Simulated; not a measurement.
# K4Al2SnSb, PBE: a self-consistent calculation at fixed positions

Program: an electronic-structure code (development build), plane waves with its own PAW datasets. The cell is a crystal's, with a point defect. It was generated, and needn't be a real material.

## Input

Lengths are in Å, energies in eV and positions fractional. Keys for the starting density, mixing and convergence are left out.

```yaml
crystal:
  lattice:
    - [5.132636, 4.058923, -0.016848]
    - [5.171148, -4.107423, 0.191327]
    - [-0.104955, 0.157701, -6.127012]
  atoms:
    - { symbol: K, position: [0.648683, 0.944256, 0.773571] }
    - { symbol: K, position: [0.304989, 0.060584, 0.26997] }
    - { symbol: K, position: [0.992292, 0.658055, 0.230089] }
    - { symbol: K, position: [0.015075, 0.335355, 0.759559] }
    - { symbol: Al, position: [0.502781, 0.523938, 0.971362] }
    - { symbol: Al, position: [0.512357, 0.489506, 0.50333] }
    - { symbol: Sn, position: [0.25746, 0.738273, 0.727931] }
    - { symbol: Sb, position: [0.742052, 0.219138, 0.222033] }
kpoints:
  mp_grid: { grid: [3, 3, 3], shift: [0.0, 0.0, 0.0] }
magnetization:
  spin_polarized: false
scf:
  occupations: { method: fermi_dirac }
  lower_state_search: "off"
hamiltonian:
  pseudopotentials: { kind: paw }
  xc: pbe
basis:
  ecutwfc: 420
```

## Result

- Free energy: -19734.2707 eV per cell, -2466.7838 eV per atom (its zero depends on the PAW datasets)
- Energy extrapolated to zero smearing: -19734.1670 eV per cell
- Valence electrons: 71
- k-points at the start of the run: 14
- Spin: not polarised

Electrons near each atom are the smooth valence density's integral over a sphere (radii in Å: K 1.40, Al 1.40, Sn 1.40, Sb 1.40). The spheres may overlap, only waves up to 11 Å⁻¹ are summed, and the values aren't ionic charges.

| Atom | Electrons |
|---|---|
| K 1 | 7.88 |
| K 2 | 7.86 |
| K 3 | 7.86 |
| K 4 | 7.86 |
| Al 5 | 2.02 |
| Al 6 | 2.09 |
| Sn 7 | 12.48 |
| Sb 8 | 13.19 |

Long-wave Fourier components of the smooth valence density, as its integral over the cell times exp(-iG·r), in electrons:

| h k l | d, Å | Re | Im |
|---|---|---|---|
| 0 1 0 | 6.420 | 3.52 | -0.83 |
| 1 0 0 | 6.370 | 2.53 | -0.20 |
| 0 0 1 | 6.118 | 2.15 | -0.36 |
| 1 1 0 | 5.149 | 8.14 | 1.60 |
| 0 1 -1 | 4.571 | 15.5 | 0.91 |
| 1 0 1 | 4.455 | 12.4 | 3.18 |
| 1 0 -1 | 4.371 | -10.6 | 6.79 |
| 0 1 1 | 4.300 | -15.0 | -5.12 |
| 1 -1 0 | 4.079 | -26.2 | 2.90 |
| 1 1 -1 | 4.007 | -4.89 | 2.82 |
| 1 1 1 | 3.876 | 3.77 | 0.37 |
| 1 -1 1 | 3.477 | -21.8 | 1.08 |
| 1 -1 -1 | 3.317 | 18.6 | 1.89 |
| 0 2 0 | 3.210 | -12.8 | -5.38 |

This state isn't known to be the ground state.
